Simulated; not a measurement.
# P2Bi4, r2SCAN: a self-consistent calculation at fixed positions

Program: an electronic-structure code (development build), plane waves with its own PAW datasets. The cell is a known structure type with other elements put in, at an estimated volume. It was generated, and needn't be a real material.

## Input

Lengths are in Å, energies in eV and positions fractional. Keys for the starting density, mixing and convergence are left out.

```yaml
crystal:
  lattice:
    - [4.097056, 0.0, 0.0]
    - [0.924947, 6.40286, 0.0]
    - [1.87661, 0.824646, 6.427759]
  atoms:
    - { symbol: P, position: [0.607, 0.1395, 0.9628] }
    - { symbol: P, position: [0.393, 0.8605, 0.0372] }
    - { symbol: Bi, position: [0.44239, 0.22834, 0.66245] }
    - { symbol: Bi, position: [0.55761, 0.77166, 0.33755] }
    - { symbol: Bi, position: [0.18239, 0.3085, 0.19424] }
    - { symbol: Bi, position: [0.81761, 0.6915, 0.80576] }
kpoints:
  mp_grid: { grid: [5, 3, 3], shift: [0.0, 0.0, 0.0] }
magnetization:
  spin_polarized: false
scf:
  occupations: { method: fermi_dirac, width: 0.0114 }
  lower_state_search: "off"
hamiltonian:
  pseudopotentials: { kind: paw }
  xc: r2scan
basis:
  ecutwfc: 500
```

## Result

- Free energy: -51156.0570 eV per cell, -8526.0095 eV per atom (its zero depends on the PAW datasets)
- Energy extrapolated to zero smearing: -51156.0559 eV per cell
- Valence electrons: 70
- k-points at the start of the run: 23
- Spin: not polarised

Electrons near each atom are the smooth valence density's integral over a sphere (radii in Å: P 1.39, Bi 1.40). The spheres may overlap, only waves up to 11 Å⁻¹ are summed, and the values aren't ionic charges.

| Atom | Electrons |
|---|---|
| P 1 | 5.34 |
| P 2 | 5.34 |
| Bi 3 | 12.94 |
| Bi 4 | 12.94 |
| Bi 5 | 12.94 |
| Bi 6 | 12.94 |

Long-wave Fourier components of the smooth valence density, as its integral over the cell times exp(-iG·r), in electrons:

| h k l | d, Å | Re | Im |
|---|---|---|---|
| 0 0 1 | 6.428 | 3.16 | 0.00 |
| 0 1 0 | 6.351 | -0.60 | 0.00 |
| 0 1 1 | 4.836 | 0.27 | 0.00 |
| 0 1 -1 | 4.255 | -0.72 | 0.00 |
| 1 0 0 | 3.914 | -14.7 | 0.00 |
| 1 0 1 | 3.815 | -3.27 | 0.00 |
| 1 1 1 | 3.559 | -17.8 | 0.00 |
| 1 1 0 | 3.498 | -27.0 | 0.00 |
| 0 0 2 | 3.214 | -16.8 | 0.00 |
| 1 -1 0 | 3.188 | 11.5 | 0.00 |
| 0 2 0 | 3.175 | -29.1 | 0.00 |
| 1 -1 1 | 3.042 | 22.6 | 0.00 |
| 0 1 2 | 3.027 | -16.8 | 0.00 |
| 1 0 -1 | 3.012 | 16.4 | 0.00 |

This state isn't known to be the ground state.
